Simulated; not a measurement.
# OFH, PBE: a self-consistent calculation at fixed positions

Program: an electronic-structure code (development build), plane waves with its own PAW datasets. The system is an isolated atom, molecule or cluster in a periodic box.

## Input

Lengths are in Å, energies in eV and positions fractional. Keys for the starting density, mixing and convergence are left out.

```yaml
crystal:
  lattice:
    - [9.311036, 0.0, 0.0]
    - [0.0, 8.800981, 0.0]
    - [0.0, 0.0, 10.132639]
  atoms:
    - { symbol: O, position: [0.546406037, 0.517574335, 0.498803552] }
    - { symbol: F, position: [0.453593963, 0.520118301, 0.58318562] }
    - { symbol: H, position: [0.502215028, 0.479881699, 0.41681438] }
kpoints:
  mp_grid: { grid: [1, 1, 1], shift: [0.0, 0.0, 0.0] }
magnetization:
  spin_polarized: false
scf:
  occupations: { method: fermi_dirac }
  lower_state_search: "off"
hamiltonian:
  pseudopotentials: { kind: paw }
  xc: pbe
basis:
  ecutwfc: 420
```

## Result

- Free energy: -1386.2143 eV per cell, -462.0714 eV per atom (its zero depends on the PAW datasets)
- Energy extrapolated to zero smearing: -1386.2143 eV per cell
- Valence electrons: 14
- k-points at the start of the run: 1
- Spin: not polarised

Electrons near each atom are the smooth valence density's integral over a sphere (radii in Å: O 0.95, F 0.96, H 0.66). The spheres may overlap, only waves up to 11 Å⁻¹ are summed, and the values aren't ionic charges.

| Atom | Electrons |
|---|---|
| O 1 | 6.30 |
| F 2 | 7.12 |
| H 3 | 1.02 |

Long-wave Fourier components of the smooth valence density, as its integral over the cell times exp(-iG·r), in electrons:

| h k l | d, Å | Re | Im |
|---|---|---|---|
| 0 0 1 | 10.133 | -12.6 | 3.04 |
| 1 0 0 | 9.311 | -12.9 | -0.20 |
| 0 1 0 | 8.801 | -13.3 | 1.44 |
| 1 0 1 | 6.856 | 12.6 | -2.87 |
| 1 0 -1 | 6.856 | 10.6 | 2.75 |
| 0 1 1 | 6.644 | 11.6 | -4.22 |
| 0 1 -1 | 6.644 | 12.4 | 1.63 |
| 1 1 0 | 6.396 | 12.4 | -1.12 |
| 1 -1 0 | 6.396 | 12.3 | 1.54 |
| 1 1 1 | 5.409 | -11.7 | 4.05 |
| 1 1 -1 | 5.409 | -10.6 | -1.59 |
| 1 -1 1 | 5.409 | -12.4 | 1.42 |
| 1 -1 -1 | 5.409 | -9.71 | -3.74 |
| 0 0 2 | 5.066 | 9.00 | -4.86 |

This state isn't known to be the ground state.
